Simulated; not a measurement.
# Cd2Cl2O2H2, r2SCANh: a self-consistent calculation at fixed positions

Program: an electronic-structure code (development build), plane waves with its own PAW datasets. The cell is strained, with displaced atoms. It was generated, and needn't be a real material.

## Input

Lengths are in Å, energies in eV and positions fractional. Keys for the starting density, mixing and convergence are left out.

```yaml
crystal:
  lattice:
    - [1.779126, 3.087079, -0.003726]
    - [-1.772579, 3.083299, -0.002978]
    - [-0.002098, -0.010861, 9.967652]
  atoms:
    - { symbol: Cd, position: [0.346499, 0.333725, 0.999263] }
    - { symbol: Cd, position: [0.659083, 0.667526, 0.501496] }
    - { symbol: Cl, position: [0.345366, 0.319508, 0.331755] }
    - { symbol: Cl, position: [0.66502, 0.675128, 0.838217] }
    - { symbol: O, position: [0.986448, 0.014942, 0.098529] }
    - { symbol: O, position: [0.999314, 0.999382, 0.597965] }
    - { symbol: H, position: [0.013405, 0.989596, 0.002546] }
    - { symbol: H, position: [0.013957, 0.99817, 0.500121] }
kpoints:
  mp_grid: { grid: [4, 4, 1], shift: [0, 0, 0] }
magnetization:
  spin_polarized: false
scf:
  occupations: { method: methfessel_paxton, width: 0.0177 }
hamiltonian:
  pseudopotentials: { kind: paw }
  xc: r2scanh
basis:
  ecutwfc: 500
```

## Result

The hybrid ran on the mesh above. Its free energy and density were then corrected to a 6×6×2 mesh, by adding the change that an r2SCAN run showed between the two meshes.

- Free energy: -19873.3821 eV per cell, -2484.1728 eV per atom (its zero depends on the PAW datasets)
- Valence electrons: 68
- k-points at the start of the run: 10
- Spin: not polarised

Electrons near each atom are the smooth valence density's integral over a sphere (radii in Å: Cd 1.40, Cl 1.28, O 0.95, H 0.66). The spheres may overlap, only waves up to 11 Å⁻¹ are summed, and the values aren't ionic charges.

| Atom | Electrons |
|---|---|
| Cd 1 | 18.78 |
| Cd 2 | 18.76 |
| Cl 3 | 6.25 |
| Cl 4 | 6.28 |
| O 5 | 5.84 |
| O 6 | 5.83 |
| H 7 | 1.15 |
| H 8 | 1.11 |

Long-wave Fourier components of the smooth valence density, as its integral over the cell times exp(-iG·r), in electrons:

| h k l | d, Å | Re | Im |
|---|---|---|---|
| 0 0 1 | 9.968 | 0.22 | 0.09 |
| 0 0 2 | 4.984 | 33.5 | -0.95 |
| 0 0 3 | 3.322 | -0.01 | 1.07 |
| 1 1 0 | 3.085 | -5.70 | 0.26 |
| 1 0 0 | 3.081 | -8.87 | 0.71 |
| 0 1 0 | 3.075 | -6.59 | -0.36 |
| 1 1 -1 | 2.949 | -4.60 | 20.9 |
| 1 1 1 | 2.945 | 5.38 | 20.6 |
| 1 0 -1 | 2.945 | 4.40 | -18.9 |
| 1 0 1 | 2.942 | -5.12 | -18.7 |
| 0 1 -1 | 2.939 | 5.31 | -20.0 |
| 0 1 1 | 2.938 | -5.74 | -20.3 |
| 1 1 -2 | 2.626 | -5.53 | 10.3 |
| 1 0 -2 | 2.622 | -8.93 | 10.8 |

This state isn't known to be the ground state.
